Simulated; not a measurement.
# Se2Pd3Cs, r2SCAN: a self-consistent calculation at fixed positions

Program: an electronic-structure code (development build), plane waves with its own PAW datasets. The cell is a known structure type with other elements put in, then strained and with its atoms displaced. It was generated, and needn't be a real material.

## Input

Lengths are in Å, energies in eV and positions fractional. Keys for the starting density, mixing and convergence are left out.

```yaml
crystal:
  lattice:
    - [6.286707, -0.029046, 0.006766]
    - [-3.168508, 5.468519, 0.000375]
    - [0.005607, 0.003597, 5.168466]
  atoms:
    - { symbol: Se, position: [0.649181, 0.313673, 0.339605] }
    - { symbol: Se, position: [0.339066, 0.667466, 0.711674] }
    - { symbol: Pd, position: [0.494544, 0.998817, 0.004996] }
    - { symbol: Pd, position: [0.002447, 0.508609, 0.016043] }
    - { symbol: Pd, position: [0.502916, 0.505004, 0.005253] }
    - { symbol: Cs, position: [0.998212, 0.980038, 0.513742] }
kpoints:
  mp_grid: { grid: [4, 4, 4], shift: [0.5, 0.5, 0.0] }
magnetization:
  spin_polarized: false
scf:
  occupations: { method: fermi_dirac, width: 0.0151 }
  lower_state_search: "off"
hamiltonian:
  pseudopotentials: { kind: paw }
  xc: r2scan
total_charge: 2
basis:
  ecutwfc: 500
```

## Result

- Free energy: -37614.7304 eV per cell, -6269.1217 eV per atom (its zero depends on the PAW datasets)
- Energy extrapolated to zero smearing: -37614.7289 eV per cell
- Valence electrons: 93
- k-points at the start of the run: 32
- Spin: not polarised

Electrons near each atom are the smooth valence density's integral over a sphere (radii in Å: Se 1.40, Pd 1.40, Cs 1.40). The spheres may overlap, only waves up to 11 Å⁻¹ are summed, and the values aren't ionic charges.

| Atom | Electrons |
|---|---|
| Se 1 | 14.82 |
| Se 2 | 15.01 |
| Pd 3 | 17.00 |
| Pd 4 | 16.93 |
| Pd 5 | 16.98 |
| Cs 6 | 6.62 |

Long-wave Fourier components of the smooth valence density, as its integral over the cell times exp(-iG·r), in electrons:

| h k l | d, Å | Re | Im |
|---|---|---|---|
| 1 -1 0 | 5.468 | -23.1 | -1.22 |
| 0 1 0 | 5.454 | -21.7 | 1.48 |
| 1 0 0 | 5.425 | -24.9 | -0.99 |
| 0 0 1 | 5.168 | 29.2 | -0.32 |
| 1 -1 1 | 3.759 | -32.2 | 4.25 |
| 0 1 1 | 3.754 | -33.4 | 4.09 |
| 1 -1 -1 | 3.754 | 6.44 | 1.48 |
| 0 1 -1 | 3.749 | 6.16 | 4.34 |
| 1 0 1 | 3.747 | 5.97 | -3.57 |
| 1 0 -1 | 3.737 | -30.6 | -3.01 |
| 1 -2 0 | 3.160 | 13.3 | -2.25 |
| 2 -1 0 | 3.143 | 13.4 | 0.50 |
| 1 1 0 | 3.135 | 13.1 | 2.28 |
| 2 -2 0 | 2.734 | 24.0 | 1.64 |

This state isn't known to be the ground state.
